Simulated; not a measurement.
# WSr2O6Ru, PBE +U: a self-consistent calculation at fixed positions

Program: an electronic-structure code (development build), plane waves with its own PAW datasets. The cell is a known structure type with other elements put in, at an estimated volume. It was generated, and needn't be a real material.

## Input

Lengths are in Å, energies in eV and positions fractional. Keys for the starting density, mixing and convergence are left out.

```yaml
crystal:
  lattice:
    - [0.0, 4.035811, 4.035811]
    - [4.035811, 0.0, 4.035811]
    - [4.035811, 4.035811, 0.0]
  atoms:
    - { symbol: W, position: [0.0, 0.0, 0.0], spin: 1.0 }
    - { symbol: Sr, position: [0.25, 0.25, 0.25] }
    - { symbol: Sr, position: [0.75, 0.75, 0.75] }
    - { symbol: O, position: [0.75, 0.25, 0.25] }
    - { symbol: O, position: [0.25, 0.75, 0.25] }
    - { symbol: O, position: [0.25, 0.75, 0.75] }
    - { symbol: O, position: [0.75, 0.25, 0.75] }
    - { symbol: O, position: [0.25, 0.25, 0.75] }
    - { symbol: O, position: [0.75, 0.75, 0.25] }
    - { symbol: Ru, position: [0.5, 0.5, 0.5], spin: 2.0 }
kpoints:
  mp_grid: { grid: [4, 4, 4], shift: [0.0, 0.0, 0.0] }
magnetization:
  spin_polarized: true
scf:
  occupations: { method: gaussian, width: 0.012 }
hamiltonian:
  pseudopotentials: { kind: paw }
  xc: pbe
  hubbard:
    sites:
      - { species: Ru, l: d, u_eff: 2.64 }
      - { species: W, l: d, u_eff: 1.66 }
    projectors: all-electron-ortho-atomic
basis:
  ecutwfc: 420
```

## Result

- Free energy: -26759.6485 eV per cell, -2675.9649 eV per atom (its zero depends on the PAW datasets)
- Energy extrapolated to zero smearing: -26759.6485 eV per cell
- Valence electrons: 86
- k-points at the start of the run: 8
- Spin: collinear, with every site's spin moment under 0.01 μB

Electrons near each atom are the smooth valence density's integral over a sphere (radii in Å: W 1.40, Sr 1.40, O 0.95, Ru 1.40). The spheres may overlap, only waves up to 11 Å⁻¹ are summed, and the values aren't ionic charges.

| Atom | Electrons |
|---|---|
| W 1 | 12.79 |
| Sr 2 | 8.00 |
| Sr 3 | 8.00 |
| O 4 | 5.71 |
| O 5 | 5.71 |
| O 6 | 5.71 |
| O 7 | 5.71 |
| O 8 | 5.71 |
| O 9 | 5.71 |
| Ru 10 | 15.71 |

Long-wave Fourier components of the smooth valence density, as its integral over the cell times exp(-iG·r), in electrons:

| h k l | d, Å | Re | Im |
|---|---|---|---|
| 0 0 1 | 4.660 | -2.50 | 0.00 |
| 0 1 0 | 4.660 | -2.50 | 0.00 |
| 1 0 0 | 4.660 | -2.50 | 0.00 |
| 1 1 1 | 4.660 | -2.50 | 0.00 |
| 0 1 1 | 4.036 | 19.1 | 0.00 |
| 1 0 1 | 4.036 | 19.1 | 0.00 |
| 1 1 0 | 4.036 | 19.1 | 0.00 |
| 1 2 1 | 2.854 | 15.9 | 0.00 |
| 2 1 1 | 2.854 | 15.9 | 0.00 |
| 0 1 -1 | 2.854 | 15.9 | 0.00 |
| 1 0 -1 | 2.854 | 15.9 | 0.00 |
| 1 1 2 | 2.854 | 15.9 | 0.00 |
| 1 -1 0 | 2.854 | 15.9 | 0.00 |
| 0 1 2 | 2.434 | -2.29 | 0.00 |

This state isn't known to be the ground state.
